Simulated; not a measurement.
# AlSiLi, a composed functional: a self-consistent calculation at fixed positions

Program: an electronic-structure code (development build), plane waves with its own PAW datasets. The cell is a crystal's, with a point defect. It was generated, and needn't be a real material.

## Input

Lengths are in Å, energies in eV and positions fractional. Keys for the starting density, mixing and convergence are left out.

```yaml
crystal:
  lattice:
    - [-0.014398, 2.822634, 2.790117]
    - [2.948692, -0.039402, 2.81512]
    - [2.929807, 2.828752, -0.020516]
  atoms:
    - { symbol: Al, position: [0.976015, 0.964107, 0.009963] }
    - { symbol: Si, position: [0.500545, 0.481497, 0.502307] }
    - { symbol: Li, position: [0.268184, 0.238247, 0.262664] }
kpoints:
  mp_grid: { grid: [5, 5, 5], shift: [0.5, 0.5, 0.5] }
magnetization:
  spin_polarized: false
scf:
  occupations: { method: fermi_dirac }
  lower_state_search: "off"
hamiltonian:
  pseudopotentials: { kind: paw }
  xc: { exchange: { rpw86: 0.56, b88: 0.44 }, correlation: pbe }
basis:
  ecutwfc: 420
```

## Result

- Free energy: -1393.3389 eV per cell, -464.4463 eV per atom (its zero depends on the PAW datasets)
- Energy extrapolated to zero smearing: -1393.3205 eV per cell
- Valence electrons: 10
- k-points at the start of the run: 63
- Spin: not polarised

Electrons near each atom are the smooth valence density's integral over a sphere (radii in Å: Al 1.40, Si 1.40, Li 1.40). The spheres may overlap, only waves up to 11 Å⁻¹ are summed, and the values aren't ionic charges.

| Atom | Electrons |
|---|---|
| Al 1 | 1.97 |
| Si 2 | 3.23 |
| Li 3 | 3.49 |

Long-wave Fourier components of the smooth valence density, as its integral over the cell times exp(-iG·r), in electrons:

| h k l | d, Å | Re | Im |
|---|---|---|---|
| 0 1 0 | 3.342 | -0.59 | -2.02 |
| 0 0 1 | 3.314 | -0.89 | -2.05 |
| 1 0 0 | 3.302 | -0.96 | -1.87 |
| 1 1 1 | 3.281 | -0.46 | 2.09 |
| 0 1 1 | 2.946 | -0.46 | 0.20 |
| 1 0 1 | 2.845 | -0.58 | 0.39 |
| 1 1 0 | 2.813 | -0.70 | 0.31 |
| 1 -1 0 | 2.058 | 1.41 | -0.28 |
| 1 2 1 | 2.036 | 1.41 | -0.10 |
| 1 1 2 | 2.035 | 1.40 | -0.30 |
| 1 0 -1 | 2.033 | 1.40 | -0.07 |
| 0 1 -1 | 2.016 | 1.35 | 0.19 |
| 2 1 1 | 1.984 | 1.28 | -0.38 |
| 0 2 1 | 1.772 | -0.08 | 1.32 |

This state isn't known to be the ground state.
